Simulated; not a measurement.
# FeBr3Rb, PBE +U: a self-consistent calculation at fixed positions

Program: an electronic-structure code (development build), plane waves with its own PAW datasets. The cell is a known structure type with other elements put in, at an estimated volume. It was generated, and needn't be a real material.

## Input

Lengths are in Å, energies in eV and positions fractional. Keys for the starting density, mixing and convergence are left out.

```yaml
crystal:
  lattice:
    - [5.30095419, 0.0, 0.0]
    - [0.0, 5.30095419, 0.0]
    - [0.0, 0.0, 5.30095419]
  atoms:
    - { symbol: Fe, position: [0.0, 0.0, 0.0], spin: 4.0 }
    - { symbol: Br, position: [0.5, 0.0, 0.0] }
    - { symbol: Br, position: [0.0, 0.5, 0.0] }
    - { symbol: Br, position: [0.0, 0.0, 0.5] }
    - { symbol: Rb, position: [0.5, 0.5, 0.5] }
kpoints:
  mp_grid: { grid: [4, 4, 4], shift: [0.0, 0.0, 0.0] }
magnetization:
  spin_polarized: true
scf:
  occupations: { method: fermi_dirac, width: 0.0139 }
hamiltonian:
  pseudopotentials: { kind: paw }
  xc: pbe
  hubbard:
    projectors: all-electron-ortho-atomic
    sites: [{ species: Fe, l: d, u_eff: 1.83 }]
basis:
  ecutwfc: 420
```

## Result

- Free energy: -16101.4816 eV per cell, -3220.2963 eV per atom (its zero depends on the PAW datasets)
- Energy extrapolated to zero smearing: -16101.4816 eV per cell
- Valence electrons: 46
- k-points at the start of the run: 36 (the crystal's symmetry wasn't imposed)
- Spin: collinear
- Total spin moment of the cell: about 4.0 μB

Electrons near each atom are the smooth valence density's integral over a sphere (radii in Å: Fe 1.40, Br 1.40, Rb 1.40). The spheres may overlap, only waves up to 11 Å⁻¹ are summed, and the values aren't ionic charges. The spin moments are the program's own, from other spheres that don't overlap.

| Atom | Electrons | Spin moment, μB |
|---|---|---|
| Fe 1 | 14.92 | 3.58 |
| Br 2 | 6.12 | 0.06 |
| Br 3 | 6.12 | 0.07 |
| Br 4 | 6.12 | 0.07 |
| Rb 5 | 7.44 | 0.00 |

Eigenvalues of the Hubbard occupation matrices (spin up; spin down):

- Fe 1 3d: 0.99 0.99 1.00 1.00 1.00; 0.05 0.05 0.12 0.14 0.99

Long-wave Fourier components of the smooth valence density, as the integral over the cell of the density times exp(-iG·r), in electrons:

| h k l | d, Å | Re | Im |
|---|---|---|---|
| 0 0 1 | 5.301 | 12.6 | 0.00 |
| 0 1 0 | 5.301 | 12.6 | 0.00 |
| 1 0 0 | 5.301 | 12.5 | 0.00 |
| 0 1 1 | 3.748 | 13.6 | 0.00 |
| 0 1 -1 | 3.748 | 13.8 | 0.00 |
| 1 0 1 | 3.748 | 13.7 | 0.00 |
| 1 0 -1 | 3.748 | 13.7 | 0.00 |
| 1 1 0 | 3.748 | 13.7 | 0.00 |
| 1 -1 0 | 3.748 | 13.7 | 0.00 |
| 1 1 1 | 3.061 | -1.86 | 0.00 |
| 1 1 -1 | 3.061 | -1.79 | 0.00 |
| 1 -1 1 | 3.061 | -1.79 | 0.00 |
| 1 -1 -1 | 3.061 | -1.86 | 0.00 |
| 0 0 2 | 2.651 | 20.6 | 0.00 |

This state isn't known to be the ground state.
